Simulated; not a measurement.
# I2CH2, PBE: a self-consistent calculation at fixed positions

Program: an electronic-structure code (development build), plane waves with its own PAW datasets. The cell is strained, with displaced atoms. It was generated, and needn't be a real material.

## Input

Lengths are in Å, energies in eV and positions fractional. Keys for the starting density, mixing and convergence are left out.

```yaml
crystal:
  lattice:
    - [-3.76285, -0.251082, 2.567243]
    - [3.57363, 0.13255, 2.275716]
    - [0.248323, 6.324899, 2.258235]
  atoms:
    - { symbol: I, position: [0.093047, 0.095676, 0.28935] }
    - { symbol: I, position: [0.398684, 0.386094, 0.743249] }
    - { symbol: C, position: [0.979044, 0.004248, 0.003511] }
    - { symbol: H, position: [0.73483, 0.979173, 0.003476] }
    - { symbol: H, position: [0.983173, 0.764898, 0.985747] }
kpoints:
  mp_grid: { grid: [5, 5, 3], shift: [0.0, 0.0, 0.0] }
magnetization:
  spin_polarized: false
scf:
  occupations: { method: methfessel_paxton, width: 0.0368 }
  lower_state_search: "off"
hamiltonian:
  pseudopotentials: { kind: paw }
  xc: pbe
basis:
  ecutwfc: 420
```

## Result

- Free energy: -15307.7960 eV per cell, -3061.5592 eV per atom (its zero depends on the PAW datasets)
- Energy extrapolated to zero smearing: -15307.7960 eV per cell
- Valence electrons: 40
- k-points at the start of the run: 38
- Spin: not polarised

Electrons near each atom are the smooth valence density's integral over a sphere (radii in Å: I 1.40, C 1.06, H 0.66). The spheres may overlap, only waves up to 11 Å⁻¹ are summed, and the values aren't ionic charges.

| Atom | Electrons |
|---|---|
| I 1 | 15.12 |
| I 2 | 15.09 |
| C 3 | 4.19 |
| H 4 | 0.88 |
| H 5 | 0.92 |

Long-wave Fourier components of the smooth valence density, as its integral over the cell times exp(-iG·r), in electrons:

| h k l | d, Å | Re | Im |
|---|---|---|---|
| 0 0 1 | 6.353 | 0.96 | 0.40 |
| 1 0 0 | 4.082 | 3.91 | -13.1 |
| 1 0 1 | 3.854 | 2.15 | -16.4 |
| 0 1 1 | 3.743 | 2.74 | -15.8 |
| 0 1 0 | 3.702 | 4.35 | -13.6 |
| 1 -1 0 | 3.645 | 26.0 | -0.27 |
| 1 -1 -1 | 3.312 | -1.43 | 0.14 |
| 0 0 2 | 3.176 | -16.3 | 4.19 |
| 1 0 -1 | 3.127 | 0.54 | 19.7 |
| 1 -1 1 | 3.030 | 0.69 | 0.55 |
| 0 1 2 | 2.895 | 5.07 | 16.3 |
| 0 1 -1 | 2.839 | 0.19 | 17.2 |
| 1 0 2 | 2.838 | 5.32 | 15.9 |
| 1 -1 -2 | 2.527 | -14.0 | -2.44 |

This state isn't known to be the ground state.
